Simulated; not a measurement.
# NiS4Cu2Ge, r2SCANh: a self-consistent calculation at fixed positions

Program: an electronic-structure code (development build), plane waves with its own PAW datasets. The cell is a known structure type with other elements put in, at an estimated volume. It was generated, and needn't be a real material.

## Input

Lengths are in Å, energies in eV and positions fractional. Keys for the starting density, mixing and convergence are left out.

```yaml
crystal:
  lattice:
    - [0.0, 5.262106, 0.0]
    - [5.262106, 0.0, 0.0]
    - [2.631053, 2.631053, -5.202239]
  atoms:
    - { symbol: Ni, position: [0.0, 0.0, 0.0] }
    - { symbol: S, position: [0.387, 0.387, 0.736] }
    - { symbol: S, position: [0.613, 0.123, 0.264] }
    - { symbol: S, position: [0.877, 0.877, 0.736] }
    - { symbol: S, position: [0.123, 0.613, 0.264] }
    - { symbol: Cu, position: [0.75, 0.25, 0.5] }
    - { symbol: Cu, position: [0.25, 0.75, 0.5] }
    - { symbol: Ge, position: [0.5, 0.5, 0.0] }
kpoints:
  mp_grid: { grid: [2, 2, 2], shift: [0, 0, 0] }
magnetization:
  spin_polarized: false
scf:
  occupations: { method: fermi_dirac }
hamiltonian:
  pseudopotentials: { kind: paw }
  xc: r2scanh
basis:
  ecutwfc: 500
```

## Result

The hybrid ran on the mesh above. Its free energy and density were then corrected to a 4×4×4 mesh, by adding the change that an r2SCAN run showed between the two meshes.

- Free energy: -27032.7301 eV per cell, -3379.0913 eV per atom (its zero depends on the PAW datasets)
- Valence electrons: 94
- k-points at the start of the run: 4
- Spin: not polarised

Electrons near each atom are the smooth valence density's integral over a sphere (radii in Å: Ni 1.38, S 1.32, Cu 1.40, Ge 1.40). The spheres may overlap, only waves up to 11 Å⁻¹ are summed, and the values aren't ionic charges.

| Atom | Electrons |
|---|---|
| Ni 1 | 17.62 |
| S 2 | 5.49 |
| S 3 | 5.49 |
| S 4 | 5.49 |
| S 5 | 5.49 |
| Cu 6 | 19.08 |
| Cu 7 | 19.08 |
| Ge 8 | 13.23 |

Long-wave Fourier components of the smooth valence density, as the integral over the cell of the density times exp(-iG·r), in electrons:

| h k l | d, Å | Re | Im |
|---|---|---|---|
| 0 0 1 | 5.202 | -7.80 | 0.00 |
| 0 1 0 | 4.696 | 3.92 | 0.00 |
| 0 1 1 | 4.696 | 3.92 | 0.00 |
| 1 0 0 | 4.696 | 3.92 | 0.00 |
| 1 0 1 | 4.696 | 3.92 | 0.00 |
| 1 1 1 | 3.721 | -6.25 | 0.00 |
| 1 -1 0 | 3.721 | -6.25 | 0.00 |
| 1 1 0 | 3.026 | 52.5 | 10.5 |
| 1 1 2 | 3.026 | 52.5 | -10.5 |
| 1 -1 1 | 3.026 | 52.5 | 10.5 |
| 1 -1 -1 | 3.026 | 52.5 | -10.5 |
| 0 1 2 | 2.896 | 4.32 | 0.00 |
| 0 1 -1 | 2.896 | 4.32 | 0.00 |
| 1 0 2 | 2.896 | 4.32 | 0.00 |

This state isn't known to be the ground state. Spin polarisation was switched off, and a magnetic state may lie much lower.
